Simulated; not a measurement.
# Sr3NiO, HSE06: a self-consistent calculation at fixed positions

Program: an electronic-structure code (development build), plane waves with its own PAW datasets. The cell is a known structure type with other elements put in, at an estimated volume. It was generated, and needn't be a real material.

## Input

Lengths are in Å, energies in eV and positions fractional. Keys for the starting density, mixing and convergence are left out.

```yaml
crystal:
  lattice:
    - [4.73896673, 0.0, 0.0]
    - [0.0, 4.73896673, 0.0]
    - [0.0, 0.0, 4.73896673]
  atoms:
    - { symbol: Sr, position: [0.5, 0.0, 0.0] }
    - { symbol: Sr, position: [0.0, 0.5, 0.0] }
    - { symbol: Sr, position: [0.0, 0.0, 0.5] }
    - { symbol: Ni, position: [0.5, 0.5, 0.5], spin: 2.0 }
    - { symbol: O, position: [0.0, 0.0, 0.0] }
kpoints:
  mp_grid: { grid: [2, 2, 2], shift: [0, 0, 0] }
magnetization:
  spin_polarized: true
scf:
  occupations: { method: fermi_dirac, width: 0.0351 }
hamiltonian:
  pseudopotentials: { kind: paw }
  xc: hse06
basis:
  ecutwfc: 420
```

## Result

The hybrid ran on the mesh above. Its free energy and density were then corrected to a 4×4×4 mesh, by adding the change that a PBE run showed between the two meshes.

- Free energy: -17046.3955 eV per cell, -3409.2791 eV per atom (its zero depends on the PAW datasets)
- Valence electrons: 54
- Spin: collinear
- Total spin moment of the cell: about 0.0 μB

Electrons near each atom are the smooth valence density's integral over a sphere (radii in Å: Sr 1.40, Ni 1.38, O 0.95). The spheres may overlap, only waves up to 11 Å⁻¹ are summed, and the values aren't ionic charges. The spin moments are the program's own, from other spheres that don't overlap.

| Atom | Electrons | Spin moment, μB |
|---|---|---|
| Sr 1 | 8.24 | 0.00 |
| Sr 2 | 8.23 | -0.02 |
| Sr 3 | 8.23 | -0.02 |
| Ni 4 | 17.38 | 0.02 |
| O 5 | 5.83 | -0.01 |

Long-wave Fourier components of the smooth valence density, as its integral over the cell times exp(-iG·r), in electrons:

| h k l | d, Å | Re | Im |
|---|---|---|---|
| 0 0 1 | 4.739 | -3.71 | 0.00 |
| 0 1 0 | 4.739 | -3.71 | 0.00 |
| 1 0 0 | 4.739 | -3.83 | 0.00 |
| 0 1 1 | 3.351 | 14.0 | 0.00 |
| 0 1 -1 | 3.351 | 14.0 | 0.00 |
| 1 0 1 | 3.351 | 14.1 | 0.00 |
| 1 0 -1 | 3.351 | 14.1 | 0.00 |
| 1 1 0 | 3.351 | 14.1 | 0.00 |
| 1 -1 0 | 3.351 | 14.1 | 0.00 |
| 1 1 1 | 2.736 | -21.0 | 0.00 |
| 1 1 -1 | 2.736 | -21.0 | 0.00 |
| 1 -1 1 | 2.736 | -21.0 | 0.00 |
| 1 -1 -1 | 2.736 | -21.0 | 0.00 |
| 0 0 2 | 2.369 | 25.8 | 0.00 |

This state isn't known to be the ground state.
